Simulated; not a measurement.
# V16H8, a composed functional: a self-consistent calculation at fixed positions

Program: an electronic-structure code (development build), plane waves with its own PAW datasets. The cell is disordered. It was generated, and needn't be a real material.

## Input

Lengths are in Å, energies in eV and positions fractional. Keys for the starting density, mixing and convergence are left out.

```yaml
crystal:
  lattice:
    - [5.698553, 0.043231, -0.784491]
    - [-0.872802, 6.818225, -0.284014]
    - [0.042317, -0.286629, 6.724356]
  atoms:
    - { symbol: V, position: [0.203171, 0.520155, 0.872938] }
    - { symbol: V, position: [0.754147, 0.362685, 0.417456] }
    - { symbol: V, position: [0.836735, 0.850644, 0.153289] }
    - { symbol: V, position: [0.989109, 0.081947, 0.468853] }
    - { symbol: V, position: [0.095723, 0.799661, 0.661419] }
    - { symbol: V, position: [0.417365, 0.507546, 0.550149] }
    - { symbol: V, position: [0.879981, 0.424372, 0.083175] }
    - { symbol: V, position: [0.480323, 0.837135, 0.88724] }
    - { symbol: V, position: [0.673208, 0.83367, 0.551075] }
    - { symbol: V, position: [0.773945, 0.609566, 0.806177] }
    - { symbol: V, position: [0.73206, 0.16002, 0.770241] }
    - { symbol: V, position: [0.516614, 0.562008, 0.179794] }
    - { symbol: V, position: [0.214886, 0.288888, 0.248699] }
    - { symbol: V, position: [0.174964, 0.147459, 0.835688] }
    - { symbol: V, position: [0.366295, 0.988691, 0.360991] }
    - { symbol: V, position: [0.545182, 0.163841, 0.091256] }
    - { symbol: H, position: [0.68368, 0.113469, 0.495964] }
    - { symbol: H, position: [0.772604, 0.68952, 0.346518] }
    - { symbol: H, position: [0.976418, 0.406859, 0.667173] }
    - { symbol: H, position: [0.125328, 0.5409, 0.605742] }
    - { symbol: H, position: [0.020767, 0.540201, 0.455717] }
    - { symbol: H, position: [0.541474, 0.273709, 0.586636] }
    - { symbol: H, position: [0.239106, 0.271031, 0.544409] }
    - { symbol: H, position: [0.36863, 0.762018, 0.574084] }
kpoints:
  mp_grid: { grid: [3, 3, 3], shift: [0.0, 0.5, 0.0] }
magnetization:
  spin_polarized: false
scf:
  occupations: { method: methfessel_paxton, width: 0.0228 }
  lower_state_search: "off"
hamiltonian:
  pseudopotentials: { kind: paw }
  xc: { exchange: rpbe, correlation: none }
basis:
  ecutwfc: 420
```

## Result

- Free energy: -46331.0972 eV per cell, -1930.4624 eV per atom (its zero depends on the PAW datasets)
- Energy extrapolated to zero smearing: -46331.0973 eV per cell
- Valence electrons: 216
- k-points at the start of the run: 14
- Spin: not polarised

Electrons near each atom are the smooth valence density's integral over a sphere (radii in Å: V 1.40, H 0.66). The spheres may overlap, only waves up to 11 Å⁻¹ are summed, and the values aren't ionic charges.

| Atom | Electrons |
|---|---|
| V 1 | 12.57 |
| V 2 | 12.64 |
| V 3 | 12.15 |
| V 4 | 12.77 |
| V 5 | 12.62 |
| V 6 | 12.71 |
| V 7 | 12.57 |
| V 8 | 12.49 |
| V 9 | 12.80 |
| V 10 | 12.57 |
| V 11 | 12.41 |
| V 12 | 12.47 |
| V 13 | 12.57 |
| V 14 | 12.26 |
| V 15 | 12.23 |
| V 16 | 12.56 |
| H 17 | 0.79 |
| H 18 | 0.74 |
| H 19 | 0.70 |
| H 20 | 0.79 |
| H 21 | 0.70 |
| H 22 | 0.74 |
| H 23 | 0.74 |
| H 24 | 0.79 |

Long-wave Fourier components of the smooth valence density, as its integral over the cell times exp(-iG·r), in electrons:

| h k l | d, Å | Re | Im |
|---|---|---|---|
| 0 1 0 | 6.801 | -2.72 | -5.87 |
| 0 0 1 | 6.639 | -3.08 | 6.22 |
| 1 0 0 | 5.659 | -8.90 | 12.3 |
| 0 1 -1 | 5.009 | 7.78 | -4.53 |
| 1 -1 0 | 4.645 | 10.1 | 7.01 |
| 1 0 -1 | 4.643 | -7.43 | -9.37 |
| 0 1 1 | 4.529 | -30.0 | -1.29 |
| 1 1 0 | 4.105 | -5.78 | -10.4 |
| 1 0 1 | 4.035 | -0.10 | 11.1 |
| 1 -1 -1 | 3.894 | -5.17 | 10.1 |
| 1 1 -1 | 3.778 | -17.8 | -4.24 |
| 1 -1 1 | 3.724 | -20.6 | -12.4 |
| 0 2 0 | 3.401 | 5.18 | -0.15 |
| 0 0 2 | 3.320 | -4.25 | 1.92 |

This state isn't known to be the ground state.
